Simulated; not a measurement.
# GaMg2Bi2, PBEsol: a self-consistent calculation at fixed positions

Program: an electronic-structure code (development build), plane waves with its own PAW datasets. The cell is a known structure type with other elements put in, at an estimated volume. It was generated, and needn't be a real material.

## Input

Lengths are in Å, energies in eV and positions fractional. Keys for the starting density, mixing and convergence are left out.

```yaml
crystal:
  lattice:
    - [4.680531, 0.0, 0.0]
    - [-2.340265, 4.053461, 0.0]
    - [0.0, 0.0, 7.581437]
  atoms:
    - { symbol: Ga, position: [0.0, 0.0, 0.0] }
    - { symbol: Mg, position: [0.3333, 0.6667, 0.6301] }
    - { symbol: Mg, position: [0.6667, 0.3333, 0.3699] }
    - { symbol: Bi, position: [0.3333, 0.6667, 0.2413] }
    - { symbol: Bi, position: [0.6667, 0.3333, 0.7587] }
kpoints:
  mp_grid: { grid: [5, 5, 3], shift: [0.0, 0.0, 0.0] }
magnetization:
  spin_polarized: false
scf:
  occupations: { method: fermi_dirac }
  lower_state_search: "off"
hamiltonian:
  pseudopotentials: { kind: paw }
  xc: pbesol
basis:
  ecutwfc: 420
```

## Result

- Free energy: -32051.3517 eV per cell, -6410.2703 eV per atom (its zero depends on the PAW datasets)
- Energy extrapolated to zero smearing: -32051.3001 eV per cell
- Valence electrons: 63
- k-points at the start of the run: 24
- Spin: not polarised

Electrons near each atom are the smooth valence density's integral over a sphere (radii in Å: Ga 1.40, Mg 1.40, Bi 1.40). The spheres may overlap, only waves up to 11 Å⁻¹ are summed, and the values aren't ionic charges.

| Atom | Electrons |
|---|---|
| Ga 1 | 11.61 |
| Mg 2 | 8.91 |
| Mg 3 | 8.91 |
| Bi 4 | 12.96 |
| Bi 5 | 12.96 |

Long-wave Fourier components of the smooth valence density, as its integral over the cell times exp(-iG·r), in electrons:

| h k l | d, Å | Re | Im |
|---|---|---|---|
| 0 0 1 | 7.581 | 0.91 | 0.00 |
| 0 1 0 | 4.053 | -7.89 | 0.00 |
| 1 0 0 | 4.053 | -7.89 | 0.00 |
| 1 -1 0 | 4.053 | -7.92 | 0.00 |
| 0 0 2 | 3.791 | -10.4 | 0.00 |
| 0 1 1 | 3.575 | 21.2 | 0.00 |
| 0 1 -1 | 3.575 | 7.87 | 0.00 |
| 1 0 1 | 3.575 | 7.87 | 0.00 |
| 1 0 -1 | 3.575 | 21.2 | 0.00 |
| 1 -1 1 | 3.575 | 21.2 | 0.00 |
| 1 -1 -1 | 3.575 | 7.88 | 0.00 |
| 1 0 2 | 2.769 | 3.10 | 0.00 |
| 1 0 -2 | 2.769 | 29.3 | 0.00 |
| 0 1 2 | 2.769 | 29.3 | 0.00 |

This state isn't known to be the ground state.
